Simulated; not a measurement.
# Si2, r2SCAN: a self-consistent calculation at fixed positions

Program: an electronic-structure code (development build), plane waves with its own PAW datasets. The cell is a known structure type with other elements put in, then strained and with its atoms displaced. It was generated, and needn't be a real material.

## Input

Lengths are in Å, energies in eV and positions fractional. Keys for the starting density, mixing and convergence are left out.

```yaml
crystal:
  lattice:
    - [2.97584, -0.003001, 0.010302]
    - [-0.003001, 3.006902, 0.008775]
    - [0.011436, 0.00974, 3.331997]
  atoms:
    - { symbol: Si, position: [0.030804, 0.935079, 0.973038] }
    - { symbol: Si, position: [0.498623, 0.50354, 0.465608] }
kpoints:
  mp_grid: { grid: [6, 6, 5], shift: [0.5, 0.0, 0.0] }
magnetization:
  spin_polarized: false
scf:
  occupations: { method: fermi_dirac, width: 0.0114 }
  lower_state_search: "off"
hamiltonian:
  pseudopotentials: { kind: paw }
  xc: r2scan
basis:
  ecutwfc: 500
```

## Result

- Free energy: -1276.5941 eV per cell, -638.2970 eV per atom (its zero depends on the PAW datasets)
- Energy extrapolated to zero smearing: -1276.5936 eV per cell
- Valence electrons: 8
- k-points at the start of the run: 90
- Spin: not polarised

Electrons near each atom are the smooth valence density's integral over a sphere (radii in Å: Si 1.40). The spheres may overlap, only waves up to 11 Å⁻¹ are summed, and the values aren't ionic charges.

| Atom | Electrons |
|---|---|
| Si 1 | 3.35 |
| Si 2 | 3.35 |

Long-wave Fourier components of the smooth valence density, as its integral over the cell times exp(-iG·r), in electrons:

| h k l | d, Å | Re | Im |
|---|---|---|---|
| 0 0 1 | 3.332 | 0.01 | -0.07 |
| 0 1 0 | 3.007 | -0.09 | 0.48 |
| 1 0 0 | 2.976 | -0.02 | -0.22 |
| 0 1 1 | 2.239 | 0.37 | 0.15 |
| 1 0 1 | 2.227 | 0.40 | 0.04 |
| 0 1 -1 | 2.226 | 0.36 | 0.00 |
| 1 0 -1 | 2.212 | 0.34 | -0.10 |
| 1 -1 0 | 2.117 | 0.15 | -0.04 |
| 1 1 0 | 2.113 | 0.18 | 0.02 |
| 1 1 1 | 1.792 | 0.01 | -0.03 |
| 1 -1 1 | 1.788 | 0.01 | 0.11 |
| 1 -1 -1 | 1.786 | 0.05 | 0.09 |
| 1 1 -1 | 1.777 | 0.00 | -0.05 |
| 0 0 2 | 1.666 | -0.41 | -0.17 |

This state isn't known to be the ground state.
